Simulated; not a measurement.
# Hf2Nb2F6, a composed functional: a self-consistent calculation at fixed positions

Program: an electronic-structure code (development build), plane waves with its own PAW datasets. The cell is a known structure type with other elements put in, at an estimated volume. It was generated, and needn't be a real material.

## Input

Lengths are in Å, energies in eV and positions fractional. Keys for the starting density, mixing and convergence are left out.

```yaml
crystal:
  lattice:
    - [2.86898136, 4.96921419, 0.0]
    - [-2.86898136, 4.96921419, 0.0]
    - [0.0, -3.31280912, 5.14815927]
  atoms:
    - { symbol: Hf, position: [0.3021, 0.3021, 0.9063] }
    - { symbol: Hf, position: [0.8021, 0.8021, 0.4063] }
    - { symbol: Nb, position: [0.0192, 0.0192, 0.0576] }
    - { symbol: Nb, position: [0.5192, 0.5192, 0.5576] }
    - { symbol: F, position: [0.1311, 0.3783, 0.2499] }
    - { symbol: F, position: [0.7405, 0.1311, 0.2499] }
    - { symbol: F, position: [0.3783, 0.7405, 0.2499] }
    - { symbol: F, position: [0.2405, 0.8783, 0.7499] }
    - { symbol: F, position: [0.8783, 0.6311, 0.7499] }
    - { symbol: F, position: [0.6311, 0.2405, 0.7499] }
kpoints:
  mp_grid: { grid: [4, 4, 4], shift: [0.0, 0.0, 0.5] }
magnetization:
  spin_polarized: false
scf:
  occupations: { method: fermi_dirac }
  lower_state_search: "off"
hamiltonian:
  pseudopotentials: { kind: paw }
  xc: { exchange: { rpw86: 0.89, rpbe: 0.11 }, correlation: lyp }
basis:
  ecutwfc: 420
```

## Result

- Free energy: -45614.0453 eV per cell, -4561.4045 eV per atom (its zero depends on the PAW datasets)
- Energy extrapolated to zero smearing: -45613.8514 eV per cell
- Valence electrons: 120
- k-points at the start of the run: 10
- Spin: not polarised

Electrons near each atom are the smooth valence density's integral over a sphere (radii in Å: Hf 1.40, Nb 1.40, F 0.96). The spheres may overlap, only waves up to 11 Å⁻¹ are summed, and the values aren't ionic charges.

| Atom | Electrons |
|---|---|
| Hf 1 | 23.81 |
| Hf 2 | 23.81 |
| Nb 3 | 11.42 |
| Nb 4 | 11.42 |
| F 5 | 6.77 |
| F 6 | 6.77 |
| F 7 | 6.77 |
| F 8 | 6.77 |
| F 9 | 6.77 |
| F 10 | 6.77 |

Long-wave Fourier components of the smooth valence density, as its integral over the cell times exp(-iG·r), in electrons:

| h k l | d, Å | Re | Im |
|---|---|---|---|
| 0 1 -1 | 4.179 | -9.91 | -21.9 |
| 1 0 -1 | 4.179 | -9.91 | -21.9 |
| 1 1 0 | 4.179 | -9.91 | 21.9 |
| 0 1 1 | 3.049 | 16.7 | -39.1 |
| 1 0 1 | 3.049 | 16.7 | -39.1 |
| 1 1 -2 | 3.049 | 16.7 | 39.1 |
| 1 2 -1 | 2.869 | 31.9 | 0.00 |
| 1 -1 0 | 2.869 | 31.9 | 0.00 |
| 2 1 -1 | 2.869 | 31.9 | 0.00 |
| 0 0 2 | 2.574 | -9.37 | 21.1 |
| 1 2 0 | 2.506 | 23.2 | 0.01 |
| 1 2 -2 | 2.506 | -23.2 | 0.01 |
| 1 -1 1 | 2.506 | 23.2 | 0.01 |
| 1 -1 -1 | 2.506 | -23.2 | 0.01 |

This state isn't known to be the ground state.
